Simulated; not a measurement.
# Li4Zn2Sn2Se8, r2SCAN: a self-consistent calculation at fixed positions

Program: an electronic-structure code (development build), plane waves with its own PAW datasets. The cell is strained, with displaced atoms. It was generated, and needn't be a real material.

## Input

Lengths are in Å, energies in eV and positions fractional. Keys for the starting density, mixing and convergence are left out.

```yaml
crystal:
  lattice:
    - [6.994878, 0.072102, -0.08734]
    - [0.075828, 6.938866, -0.17498]
    - [-0.116346, -0.207242, 8.30192]
  atoms:
    - { symbol: Li, position: [0.360087, 0.167617, 0.353872] }
    - { symbol: Li, position: [0.867984, 0.847334, 0.865779] }
    - { symbol: Li, position: [0.393033, 0.669823, 0.099418] }
    - { symbol: Li, position: [0.855229, 0.329792, 0.584908] }
    - { symbol: Zn, position: [0.353563, 0.664451, 0.611658] }
    - { symbol: Zn, position: [0.874437, 0.329414, 0.106098] }
    - { symbol: Sn, position: [0.863078, 0.830892, 0.349799] }
    - { symbol: Sn, position: [0.356493, 0.194045, 0.861143] }
    - { symbol: Se, position: [0.490111, 0.820224, 0.375066] }
    - { symbol: Se, position: [0.990594, 0.17798, 0.859929] }
    - { symbol: Se, position: [0.507568, 0.349283, 0.623695] }
    - { symbol: Se, position: [0.991671, 0.66637, 0.108064] }
    - { symbol: Se, position: [0.485038, 0.834199, 0.865766] }
    - { symbol: Se, position: [0.964294, 0.170737, 0.34611] }
    - { symbol: Se, position: [0.996729, 0.684973, 0.611145] }
    - { symbol: Se, position: [0.505369, 0.325868, 0.10676] }
kpoints:
  mp_grid: { grid: [3, 3, 2], shift: [0.0, 0.0, 0.5] }
magnetization:
  spin_polarized: false
scf:
  occupations: { method: cold, width: 0.0188 }
  lower_state_search: "off"
hamiltonian:
  pseudopotentials: { kind: paw }
  xc: r2scan
basis:
  ecutwfc: 500
```

## Result

- Free energy: -63388.6071 eV per cell, -3961.7879 eV per atom (its zero depends on the PAW datasets)
- Energy extrapolated to zero smearing: -63388.6071 eV per cell
- Valence electrons: 192
- k-points at the start of the run: 9
- Spin: not polarised

Electrons near each atom are the smooth valence density's integral over a sphere (radii in Å: Li 1.40, Zn 1.40, Sn 1.40, Se 1.40). The spheres may overlap, only waves up to 11 Å⁻¹ are summed, and the values aren't ionic charges.

| Atom | Electrons |
|---|---|
| Li 1 | 2.59 |
| Li 2 | 2.78 |
| Li 3 | 2.79 |
| Li 4 | 2.81 |
| Zn 5 | 11.25 |
| Zn 6 | 11.30 |
| Sn 7 | 12.30 |
| Sn 8 | 12.27 |
| Se 9 | 15.08 |
| Se 10 | 15.12 |
| Se 11 | 15.11 |
| Se 12 | 15.15 |
| Se 13 | 15.10 |
| Se 14 | 15.19 |
| Se 15 | 15.08 |
| Se 16 | 15.18 |

Long-wave Fourier components of the smooth valence density, as the integral over the cell of the density times exp(-iG·r), in electrons:

| h k l | d, Å | Re | Im |
|---|---|---|---|
| 0 0 1 | 8.292 | 2.64 | 0.70 |
| 1 0 0 | 6.992 | 0.74 | 3.23 |
| 0 1 0 | 6.931 | -1.81 | 0.01 |
| 0 1 -1 | 5.453 | -3.07 | -22.4 |
| 1 0 -1 | 5.414 | -19.6 | 17.3 |
| 1 0 1 | 5.279 | 23.2 | -17.8 |
| 0 1 1 | 5.192 | 2.68 | -26.6 |
| 1 1 0 | 4.973 | 6.16 | 1.54 |
| 1 -1 0 | 4.873 | -0.57 | 1.31 |
| 1 1 -1 | 4.370 | -10.5 | -8.36 |
| 1 -1 1 | 4.233 | -2.77 | -7.07 |
| 1 -1 -1 | 4.170 | -7.91 | -9.77 |
| 1 1 1 | 4.167 | -10.9 | -7.37 |
| 0 0 2 | 4.146 | -0.43 | 0.31 |

This state isn't known to be the ground state.
